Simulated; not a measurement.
# TiS2, HSE06: a self-consistent calculation at fixed positions

Program: an electronic-structure code (development build), plane waves with its own PAW datasets. The cell is a known structure type with other elements put in, then strained and with its atoms displaced. It was generated, and needn't be a real material.

## Input

Lengths are in Å, energies in eV and positions fractional. Keys for the starting density, mixing and convergence are left out.

```yaml
crystal:
  lattice:
    - [3.26033, -0.020687, 0.000969]
    - [-1.648081, 2.811786, 0.006681]
    - [0.001646, 0.014049, 5.489173]
  atoms:
    - { symbol: Ti, position: [0.983588, 0.985516, 0.991878], spin: 1.0 }
    - { symbol: S, position: [0.300308, 0.60235, 0.28795], spin: 0.0 }
    - { symbol: S, position: [0.691296, 0.412473, 0.75633], spin: 0.0 }
kpoints:
  mp_grid: { grid: [4, 4, 2], shift: [0, 0, 0] }
magnetization:
  spin_polarized: true
scf:
  occupations: { method: gaussian, width: 0.2103 }
hamiltonian:
  pseudopotentials: { kind: paw }
  xc: hse06
basis:
  ecutwfc: 420
```

## Result

The hybrid ran on the mesh above. Its free energy and density were then corrected to a 6×6×4 mesh, by adding the change that a PBE run showed between the two meshes.

- Free energy: -4307.3479 eV per cell, -1435.7826 eV per atom (its zero depends on the PAW datasets)
- Valence electrons: 24
- k-points at the start of the run: 20
- Spin: collinear, with every site's spin moment under 0.01 μB

Electrons near each atom are the smooth valence density's integral over a sphere (radii in Å: Ti 1.40, S 1.32). The spheres may overlap, only waves up to 11 Å⁻¹ are summed, and the values aren't ionic charges.

| Atom | Electrons |
|---|---|
| Ti 1 | 11.42 |
| S 2 | 5.35 |
| S 3 | 5.66 |

Long-wave Fourier components of the smooth valence density, as its integral over the cell times exp(-iG·r), in electrons:

| h k l | d, Å | Re | Im |
|---|---|---|---|
| 0 0 1 | 5.489 | 9.06 | 0.58 |
| 1 -1 0 | 2.833 | 5.71 | -0.04 |
| 1 0 0 | 2.802 | 5.22 | 0.69 |
| 0 1 0 | 2.801 | 2.92 | 0.83 |
| 0 0 2 | 2.745 | 2.41 | 1.91 |
| 1 -1 -1 | 2.520 | 2.78 | -1.00 |
| 1 -1 1 | 2.516 | 9.81 | 0.13 |
| 0 1 1 | 2.500 | 8.10 | 0.41 |
| 1 0 1 | 2.499 | 2.79 | 1.34 |
| 1 0 -1 | 2.493 | 9.52 | 0.92 |
| 0 1 -1 | 2.490 | 4.31 | 0.11 |
| 1 -1 -2 | 1.973 | 5.08 | -0.20 |
| 1 -1 2 | 1.969 | 4.90 | 0.58 |
| 0 1 2 | 1.966 | 5.55 | 0.50 |

This state isn't known to be the ground state. A hybrid can settle in a wrong state on a partly filled d or f shell, so these values are doubtful.
